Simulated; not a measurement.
# HoRh3B, a composed functional: a self-consistent calculation at fixed positions

Program: an electronic-structure code (development build), plane waves with its own PAW datasets. The cell is a known structure type with other elements put in, at an estimated volume. It was generated, and needn't be a real material.

## Input

Lengths are in Å, energies in eV and positions fractional. Keys for the starting density, mixing and convergence are left out.

```yaml
crystal:
  lattice:
    - [4.224471, 0.0, 0.0]
    - [0.0, 4.224471, 0.0]
    - [0.0, 0.0, 4.224471]
  atoms:
    - { symbol: Ho, position: [0.0, 0.0, 0.0] }
    - { symbol: Rh, position: [0.0, 0.5, 0.5] }
    - { symbol: Rh, position: [0.5, 0.0, 0.5] }
    - { symbol: Rh, position: [0.5, 0.5, 0.0] }
    - { symbol: B, position: [0.5, 0.5, 0.5] }
kpoints:
  mp_grid: { grid: [4, 4, 4], shift: [0.0, 0.0, 0.0] }
magnetization:
  spin_polarized: false
scf:
  occupations: { method: fermi_dirac, width: 0.0707 }
  lower_state_search: "off"
hamiltonian:
  pseudopotentials: { kind: paw }
  xc: { exchange: { slater: 0.86, pbe: 0.14 }, correlation: pbe }
basis:
  ecutwfc: 420
```

## Result

- Free energy: -29970.1932 eV per cell, -5994.0386 eV per atom (its zero depends on the PAW datasets)
- Energy extrapolated to zero smearing: -29969.9186 eV per cell
- Valence electrons: 75
- k-points at the start of the run: 10
- Spin: not polarised

Electrons near each atom are the smooth valence density's integral over a sphere (radii in Å: Ho 1.40, Rh 1.40, B 1.15). The spheres may overlap, only waves up to 11 Å⁻¹ are summed, and the values aren't ionic charges.

| Atom | Electrons |
|---|---|
| Ho 1 | 19.02 |
| Rh 2 | 16.34 |
| Rh 3 | 16.34 |
| Rh 4 | 16.34 |
| B 5 | 3.32 |

Long-wave Fourier components of the smooth valence density, as its integral over the cell times exp(-iG·r), in electrons:

| h k l | d, Å | Re | Im |
|---|---|---|---|
| 0 0 1 | 4.224 | 1.12 | 0.00 |
| 0 1 0 | 4.224 | 1.12 | 0.00 |
| 1 0 0 | 4.224 | 1.12 | 0.00 |
| 0 1 1 | 2.987 | 4.15 | 0.00 |
| 0 1 -1 | 2.987 | 4.15 | 0.00 |
| 1 0 1 | 2.987 | 4.15 | 0.00 |
| 1 0 -1 | 2.987 | 4.15 | 0.00 |
| 1 1 0 | 2.987 | 4.15 | 0.00 |
| 1 -1 0 | 2.987 | 4.15 | 0.00 |
| 1 1 1 | 2.439 | 36.5 | 0.00 |
| 1 1 -1 | 2.439 | 36.5 | 0.00 |
| 1 -1 1 | 2.439 | 36.5 | 0.00 |
| 1 -1 -1 | 2.439 | 36.5 | 0.00 |
| 0 0 2 | 2.112 | 32.0 | 0.00 |

This state isn't known to be the ground state.
